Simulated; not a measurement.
# O6Re2, a composed functional: a self-consistent calculation at fixed positions

Program: an electronic-structure code (development build), plane waves with its own PAW datasets. The cell is a known structure type with other elements put in, at an estimated volume. It was generated, and needn't be a real material.

## Input

Lengths are in Å, energies in eV and positions fractional. Keys for the starting density, mixing and convergence are left out.

```yaml
crystal:
  lattice:
    - [4.277907, 0.0, 0.0]
    - [2.138954, -3.727891, 0.0]
    - [1.380263, 0.0, -4.077803]
  atoms:
    - { symbol: O, position: [0.419, 0.656, 0.228] }
    - { symbol: O, position: [0.925, 0.656, 0.772] }
    - { symbol: O, position: [0.581, 0.344, 0.772] }
    - { symbol: O, position: [0.075, 0.344, 0.228] }
    - { symbol: Re, position: [0.167, 0.666, 0.0] }
    - { symbol: Re, position: [0.833, 0.334, 0.0] }
    - { symbol: O, position: [0.233, 0.0, 0.774] }
    - { symbol: O, position: [0.767, 0.0, 0.226] }
kpoints:
  mp_grid: { grid: [3, 3, 3], shift: [0, 0, 0] }
magnetization:
  spin_polarized: false
scf:
  occupations: { method: gaussian, width: 0.0138 }
hamiltonian:
  pseudopotentials: { kind: paw }
  xc:
    exchange: pbe
    correlation: pbe
    exx: { coeff: 0.48, omega: 0.172 }
basis:
  ecutwfc: 420
```

## Result

The hybrid ran on the mesh above. Its free energy and density were then corrected to a 5×5×5 mesh, by adding the change that a PBE run showed between the two meshes.

- Free energy: -25119.6505 eV per cell, -3139.9563 eV per atom (its zero depends on the PAW datasets)
- Valence electrons: 66
- k-points at the start of the run: 10
- Spin: not polarised

Electrons near each atom are the smooth valence density's integral over a sphere (radii in Å: O 0.95, Re 1.40). The spheres may overlap, only waves up to 11 Å⁻¹ are summed, and the values aren't ionic charges.

| Atom | Electrons |
|---|---|
| O 1 | 6.35 |
| O 2 | 6.35 |
| O 3 | 6.35 |
| O 4 | 6.35 |
| Re 5 | 18.91 |
| Re 6 | 18.91 |
| O 7 | 6.33 |
| O 8 | 6.33 |

Long-wave Fourier components of the smooth valence density, as the integral over the cell of the density times exp(-iG·r), in electrons:

| h k l | d, Å | Re | Im |
|---|---|---|---|
| 0 0 1 | 4.078 | 24.9 | 0.00 |
| 0 1 0 | 3.728 | -10.8 | 0.00 |
| 1 1 0 | 3.560 | 10.5 | 0.00 |
| 1 0 0 | 3.560 | 10.5 | 0.00 |
| 1 1 1 | 3.159 | 9.18 | 0.00 |
| 1 0 1 | 3.159 | 9.18 | 0.00 |
| 0 1 1 | 2.751 | -7.44 | 0.00 |
| 0 1 -1 | 2.751 | -7.44 | 0.00 |
| 1 0 -1 | 2.371 | 5.81 | 0.00 |
| 1 1 -1 | 2.371 | 5.81 | 0.00 |
| 1 2 0 | 2.119 | -9.69 | 0.00 |
| 1 -1 0 | 2.119 | -9.69 | 0.00 |
| 2 1 1 | 2.103 | 8.12 | 0.00 |
| 0 0 2 | 2.039 | -8.75 | 0.00 |

This state isn't known to be the ground state.
